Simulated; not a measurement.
# O2Ho2S, PBE +U: a self-consistent calculation at fixed positions

Program: an electronic-structure code (development build), plane waves with its own PAW datasets. The cell is a known structure type with other elements put in, at an estimated volume. It was generated, and needn't be a real material.

## Input

Lengths are in Å, energies in eV and positions fractional. Keys for the starting density, mixing and convergence are left out.

```yaml
crystal:
  lattice:
    - [3.800496, 0.0, 0.0]
    - [-1.900248, 3.291328, 0.0]
    - [0.0, 0.0, 6.754441]
  atoms:
    - { symbol: O, position: [0.3333, 0.6667, 0.62] }
    - { symbol: O, position: [0.6667, 0.3333, 0.38] }
    - { symbol: Ho, position: [0.3333, 0.6667, 0.29] }
    - { symbol: Ho, position: [0.6667, 0.3333, 0.71] }
    - { symbol: S, position: [0.0, 0.0, 0.0] }
kpoints:
  mp_grid: { grid: [6, 6, 3], shift: [0.0, 0.0, 0.0] }
magnetization:
  spin_polarized: false
scf:
  occupations: { method: fermi_dirac }
hamiltonian:
  pseudopotentials: { kind: paw }
  xc: pbe
  hubbard: { projectors: atomic, sites: [{ species: Ho, l: f, u_eff: 6.91 }] }
basis:
  ecutwfc: 420
```

## Result

- Free energy: -24675.2811 eV per cell, -4935.0562 eV per atom (its zero depends on the PAW datasets)
- Energy extrapolated to zero smearing: -24675.2705 eV per cell
- Valence electrons: 60
- k-points at the start of the run: 56 (the crystal's symmetry wasn't imposed)
- Spin: not polarised

Electrons near each atom are the smooth valence density's integral over a sphere (radii in Å: O 0.95, Ho 1.40, S 1.32). The spheres may overlap, only waves up to 11 Å⁻¹ are summed, and the values aren't ionic charges.

| Atom | Electrons |
|---|---|
| O 1 | 5.73 |
| O 2 | 5.73 |
| Ho 3 | 18.90 |
| Ho 4 | 18.90 |
| S 5 | 5.39 |

Eigenvalues of the Hubbard occupation matrices (for one spin):

- Ho 3 4f: 0.02 0.04 1.00 1.00 1.00 1.00 1.00
- Ho 4 4f: 0.02 0.04 1.00 1.00 1.00 1.00 1.00

Long-wave Fourier components of the smooth valence density, as its integral over the cell times exp(-iG·r), in electrons:

| h k l | d, Å | Re | Im |
|---|---|---|---|
| 0 0 1 | 6.754 | -12.4 | 0.00 |
| 0 0 2 | 3.377 | -21.5 | 0.00 |
| 0 1 0 | 3.291 | -16.0 | -0.01 |
| 1 0 0 | 3.291 | -16.0 | -0.01 |
| 1 -1 0 | 3.291 | -16.1 | 0.00 |
| 0 1 1 | 2.959 | 26.2 | -0.01 |
| 0 1 -1 | 2.959 | -7.66 | 0.01 |
| 1 0 1 | 2.959 | -7.66 | 0.01 |
| 1 0 -1 | 2.959 | 26.2 | -0.01 |
| 1 -1 1 | 2.959 | 26.2 | 0.00 |
| 1 -1 -1 | 2.959 | -7.64 | 0.00 |
| 0 1 2 | 2.357 | 8.13 | 0.00 |
| 0 1 -2 | 2.357 | 13.8 | 0.00 |
| 1 0 2 | 2.357 | 13.8 | 0.00 |

This state isn't known to be the ground state.
